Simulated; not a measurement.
# Ge3Pd3Mn3, r2SCAN +U: a self-consistent calculation at fixed positions

Program: an electronic-structure code (development build), plane waves with its own PAW datasets. The cell is strained, with displaced atoms. It was generated, and needn't be a real material.

## Input

Lengths are in Å, energies in eV and positions fractional. Keys for the starting density, mixing and convergence are left out.

```yaml
crystal:
  lattice:
    - [3.384597, 5.90377, 0.013944]
    - [-3.501267, 5.971129, 0.011425]
    - [0.001358, 0.007892, 3.663458]
  atoms:
    - { symbol: Ge, position: [0.330721, 0.328979, 0.007867] }
    - { symbol: Ge, position: [0.661999, 0.664261, 0.983493] }
    - { symbol: Ge, position: [0.003819, 0.988851, 0.516167] }
    - { symbol: Pd, position: [0.262834, 0.742394, 0.979446] }
    - { symbol: Pd, position: [0.736906, 0.998353, 0.00899] }
    - { symbol: Pd, position: [0.985877, 0.255806, 0.987146] }
    - { symbol: Mn, position: [0.589703, 0.412615, 0.478728] }
    - { symbol: Mn, position: [0.408266, 0.017713, 0.500275] }
    - { symbol: Mn, position: [0.007283, 0.59339, 0.495745] }
kpoints:
  mp_grid: { grid: [3, 3, 5], shift: [0.0, 0.5, 0.5] }
magnetization:
  spin_polarized: false
scf:
  occupations: { method: cold, width: 0.0843 }
  lower_state_search: "off"
hamiltonian:
  pseudopotentials: { kind: paw }
  xc: r2scan
  hubbard:
    projectors: all-electron-ortho-atomic
    sites: [{ species: Mn, l: d, u_eff: 6.42 }]
basis:
  ecutwfc: 500
```

## Result

- Free energy: -45563.2495 eV per cell, -5062.5833 eV per atom (its zero depends on the PAW datasets)
- Energy extrapolated to zero smearing: -45563.2484 eV per cell
- Valence electrons: 141
- k-points at the start of the run: 23
- Spin: not polarised

Electrons near each atom are the smooth valence density's integral over a sphere (radii in Å: Ge 1.40, Pd 1.40, Mn 1.40). The spheres may overlap, only waves up to 11 Å⁻¹ are summed, and the values aren't ionic charges.

| Atom | Electrons |
|---|---|
| Ge 1 | 13.05 |
| Ge 2 | 13.05 |
| Ge 3 | 13.22 |
| Pd 4 | 17.43 |
| Pd 5 | 17.42 |
| Pd 6 | 17.39 |
| Mn 7 | 14.09 |
| Mn 8 | 14.07 |
| Mn 9 | 14.06 |

Eigenvalues of the Hubbard occupation matrices (for one spin):

- Mn 7 3d: 0.03 0.05 0.91 0.94 0.97
- Mn 8 3d: 0.02 0.03 0.91 0.94 0.95
- Mn 9 3d: 0.03 0.05 0.90 0.93 0.97

Long-wave Fourier components of the smooth valence density, as its integral over the cell times exp(-iG·r), in electrons:

| h k l | d, Å | Re | Im |
|---|---|---|---|
| 0 1 0 | 6.007 | 5.39 | -0.30 |
| 1 1 0 | 5.937 | 5.91 | 1.19 |
| 1 0 0 | 5.906 | 3.95 | 0.08 |
| 0 0 1 | 3.663 | 16.0 | 1.88 |
| 1 2 0 | 3.461 | 0.31 | 7.93 |
| 1 -1 0 | 3.442 | 2.46 | 3.35 |
| 2 1 0 | 3.402 | 6.25 | -3.22 |
| 0 1 1 | 3.130 | -3.78 | 1.31 |
| 0 1 -1 | 3.126 | 1.30 | -1.49 |
| 1 1 1 | 3.124 | 2.46 | -1.39 |
| 1 0 1 | 3.117 | -0.93 | 4.29 |
| 1 1 -1 | 3.112 | -3.81 | -3.86 |
| 1 0 -1 | 3.109 | -4.17 | -0.76 |
| 0 2 0 | 3.004 | 7.04 | -1.76 |

A later search on this cell and these settings reached a state 9.4 meV per atom lower, so the state above isn't the ground state.
